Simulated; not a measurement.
# LaO6N3, LDA: a self-consistent calculation at fixed positions

Program: an electronic-structure code (development build), plane waves with its own PAW datasets. The cell is strained, with displaced atoms. It was generated, and needn't be a real material.

## Input

Lengths are in Å, energies in eV and positions fractional. Keys for the starting density, mixing and convergence are left out.

```yaml
crystal:
  lattice:
    - [5.159746, 2.973452, 1.324404]
    - [-5.174012, 2.99987, 1.320565]
    - [0.015746, -5.981053, 1.339851]
  atoms:
    - { symbol: La, position: [0.248984, 0.251524, 0.25951] }
    - { symbol: O, position: [0.519969, 0.107311, 0.145487] }
    - { symbol: O, position: [0.175846, 0.580865, 0.166833] }
    - { symbol: O, position: [0.166897, 0.1878, 0.59349] }
    - { symbol: O, position: [0.603825, 0.851258, 0.84177] }
    - { symbol: O, position: [0.893696, 0.629409, 0.887863] }
    - { symbol: O, position: [0.884413, 0.869603, 0.616225] }
    - { symbol: "N", position: [0.424672, 0.906484, 0.911426] }
    - { symbol: "N", position: [0.896387, 0.41443, 0.880081] }
    - { symbol: "N", position: [0.854774, 0.863562, 0.39013] }
kpoints:
  mp_grid: { grid: [5, 5, 5], shift: [0.5, 0.0, 0.0] }
magnetization:
  spin_polarized: false
scf:
  occupations: { method: fermi_dirac }
  lower_state_search: "off"
hamiltonian:
  pseudopotentials: { kind: paw }
  xc: lda
basis:
  ecutwfc: 420
```

## Result

- Free energy: -10520.8871 eV per cell, -1052.0887 eV per atom (its zero depends on the PAW datasets)
- Energy extrapolated to zero smearing: -10520.8845 eV per cell
- Valence electrons: 62
- k-points at the start of the run: 63
- Spin: not polarised

Electrons near each atom are the smooth valence density's integral over a sphere (radii in Å: La 1.40, O 0.95, N 1.02). The spheres may overlap, only waves up to 11 Å⁻¹ are summed, and the values aren't ionic charges.

| Atom | Electrons |
|---|---|
| La 1 | 8.28 |
| O 2 | 6.50 |
| O 3 | 6.05 |
| O 4 | 5.83 |
| O 5 | 5.73 |
| O 6 | 5.92 |
| O 7 | 5.89 |
| N 8 | 6.53 |
| N 9 | 6.00 |
| N 10 | 5.60 |

Long-wave Fourier components of the smooth valence density, as its integral over the cell times exp(-iG·r), in electrons:

| h k l | d, Å | Re | Im |
|---|---|---|---|
| 0 1 -1 | 5.186 | 4.47 | 1.91 |
| 1 -1 0 | 5.167 | 4.64 | 0.90 |
| 1 0 -1 | 5.163 | 5.34 | -2.29 |
| 0 0 1 | 3.647 | 6.43 | 2.13 |
| 0 1 0 | 3.638 | 6.31 | 3.52 |
| 1 0 0 | 3.638 | 5.12 | -0.72 |
| 1 -2 1 | 2.991 | -9.01 | 2.58 |
| 1 1 -2 | 2.989 | -6.96 | 2.36 |
| 1 -1 1 | 2.983 | -18.3 | -0.21 |
| 2 -1 -1 | 2.978 | -11.5 | -0.90 |
| 1 -1 -1 | 2.975 | -17.6 | -2.41 |
| 1 1 -1 | 2.973 | -17.3 | -0.72 |
| 0 2 -2 | 2.593 | 13.8 | 1.12 |
| 0 1 -2 | 2.589 | 9.87 | 4.66 |

This state isn't known to be the ground state.
